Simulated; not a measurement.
# CH4, ωPBEh: a self-consistent calculation at fixed positions

Program: an electronic-structure code (development build), plane waves with its own PAW datasets. The system is an isolated atom, molecule or cluster in a periodic box.

## Input

Lengths are in Å, energies in eV and positions fractional. Keys for the starting density, mixing and convergence are left out.

```yaml
crystal:
  lattice:
    - [8.65368, 0.0, 0.0]
    - [0.0, 8.538094, 0.0]
    - [0.0, 0.0, 8.781239]
  atoms:
    - { symbol: C, position: [0.475854264, 0.532812083, 0.502303338] }
    - { symbol: H, position: [0.4094324, 0.585024845, 0.596515147] }
    - { symbol: H, position: [0.5905676, 0.579566728, 0.498206479] }
    - { symbol: H, position: [0.418827257, 0.57103474, 0.403484853] }
    - { symbol: H, position: [0.47681474, 0.414975155, 0.501577412] }
kpoints:
  mp_grid: { grid: [1, 1, 1], shift: [0, 0, 0] }
magnetization:
  spin_polarized: false
scf:
  occupations: { method: fermi_dirac }
hamiltonian:
  pseudopotentials: { kind: paw }
  xc: wpbeh
basis:
  ecutwfc: 420
```

## Result

- Free energy: -315.8850 eV per cell, -63.1770 eV per atom (its zero depends on the PAW datasets)
- Valence electrons: 8
- k-points at the start of the run: 1
- Spin: not polarised

Electrons near each atom are the smooth valence density's integral over a sphere (radii in Å: C 1.06, H 0.66). The spheres may overlap, only waves up to 11 Å⁻¹ are summed, and the values aren't ionic charges.

| Atom | Electrons |
|---|---|
| C 1 | 4.76 |
| H 2 | 0.86 |
| H 3 | 0.90 |
| H 4 | 0.93 |
| H 5 | 0.99 |

Long-wave Fourier components of the smooth valence density, as its integral over the cell times exp(-iG·r), in electrons:

| h k l | d, Å | Re | Im |
|---|---|---|---|
| 0 0 1 | 8.781 | -7.23 | 0.06 |
| 1 0 0 | 8.654 | -7.10 | -1.16 |
| 0 1 0 | 8.538 | -7.01 | 1.63 |
| 1 0 1 | 6.164 | 6.47 | 0.91 |
| 1 0 -1 | 6.164 | 6.41 | 1.00 |
| 0 1 1 | 6.122 | 6.32 | -1.44 |
| 0 1 -1 | 6.122 | 6.39 | -1.36 |
| 1 1 0 | 6.078 | 6.48 | -0.34 |
| 1 -1 0 | 6.078 | 5.99 | 2.38 |
| 1 1 1 | 4.997 | -5.84 | 0.38 |
| 1 1 -1 | 4.997 | -5.84 | 0.28 |
| 1 -1 1 | 4.997 | -5.55 | -2.02 |
| 1 -1 -1 | 4.997 | -5.46 | -2.01 |
| 0 0 2 | 4.391 | 5.38 | -0.09 |

This state isn't known to be the ground state.
